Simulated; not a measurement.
# Mg2Zn2Ag4, r2SCAN: a self-consistent calculation at fixed positions

Program: an electronic-structure code (development build), plane waves with its own PAW datasets. The cell is strained, with displaced atoms. It was generated, and needn't be a real material.

## Input

Lengths are in Å, energies in eV and positions fractional. Keys for the starting density, mixing and convergence are left out.

```yaml
crystal:
  lattice:
    - [-3.238984, -0.012283, 3.122778]
    - [3.356935, 0.016874, 3.24073]
    - [0.029157, 6.359554, 0.004591]
  atoms:
    - { symbol: Mg, position: [0.988131, 0.014392, 0.015336] }
    - { symbol: Mg, position: [0.519672, 0.505964, 0.516685] }
    - { symbol: Zn, position: [0.020536, 0.014942, 0.508025] }
    - { symbol: Zn, position: [0.494177, 0.51307, 0.002682] }
    - { symbol: Ag, position: [0.002091, 0.517709, 0.25643] }
    - { symbol: Ag, position: [0.502004, 0.04158, 0.732082] }
    - { symbol: Ag, position: [0.99638, 0.498097, 0.733868] }
    - { symbol: Ag, position: [0.506916, 0.0032, 0.248663] }
kpoints:
  mp_grid: { grid: [4, 4, 3], shift: [0.5, 0.0, 0.0] }
magnetization:
  spin_polarized: false
scf:
  occupations: { method: fermi_dirac, width: 0.1291 }
  lower_state_search: "off"
hamiltonian:
  pseudopotentials: { kind: paw }
  xc: r2scan
basis:
  ecutwfc: 500
```

## Result

- Free energy: -40920.6433 eV per cell, -5115.0804 eV per atom (its zero depends on the PAW datasets)
- Energy extrapolated to zero smearing: -40920.5766 eV per cell
- Valence electrons: 120
- k-points at the start of the run: 24
- Spin: not polarised

Electrons near each atom are the smooth valence density's integral over a sphere (radii in Å: Mg 1.40, Zn 1.40, Ag 1.40). The spheres may overlap, only waves up to 11 Å⁻¹ are summed, and the values aren't ionic charges.

| Atom | Electrons |
|---|---|
| Mg 1 | 9.03 |
| Mg 2 | 9.15 |
| Zn 3 | 11.29 |
| Zn 4 | 11.20 |
| Ag 5 | 18.15 |
| Ag 6 | 18.19 |
| Ag 7 | 18.18 |
| Ag 8 | 18.15 |

Long-wave Fourier components of the smooth valence density, as its integral over the cell times exp(-iG·r), in electrons:

| h k l | d, Å | Re | Im |
|---|---|---|---|
| 0 0 1 | 6.359 | -4.21 | 0.26 |
| 0 1 0 | 4.663 | -0.49 | -3.41 |
| 1 0 0 | 4.496 | -0.04 | 1.02 |
| 0 1 1 | 3.773 | 2.47 | -0.50 |
| 0 1 -1 | 3.748 | -7.89 | 2.58 |
| 1 0 -1 | 3.680 | -3.80 | 1.36 |
| 1 0 1 | 3.662 | -3.90 | -0.47 |
| 1 -1 0 | 3.296 | -21.1 | -3.17 |
| 1 1 0 | 3.180 | -20.4 | 1.97 |
| 0 0 2 | 3.180 | -20.4 | -8.89 |
| 1 -1 -1 | 2.937 | 0.42 | 2.66 |
| 1 -1 1 | 2.916 | 5.34 | 4.25 |
| 1 1 1 | 2.846 | 2.84 | 2.85 |
| 1 1 -1 | 2.843 | 3.59 | 1.27 |

This state isn't known to be the ground state.
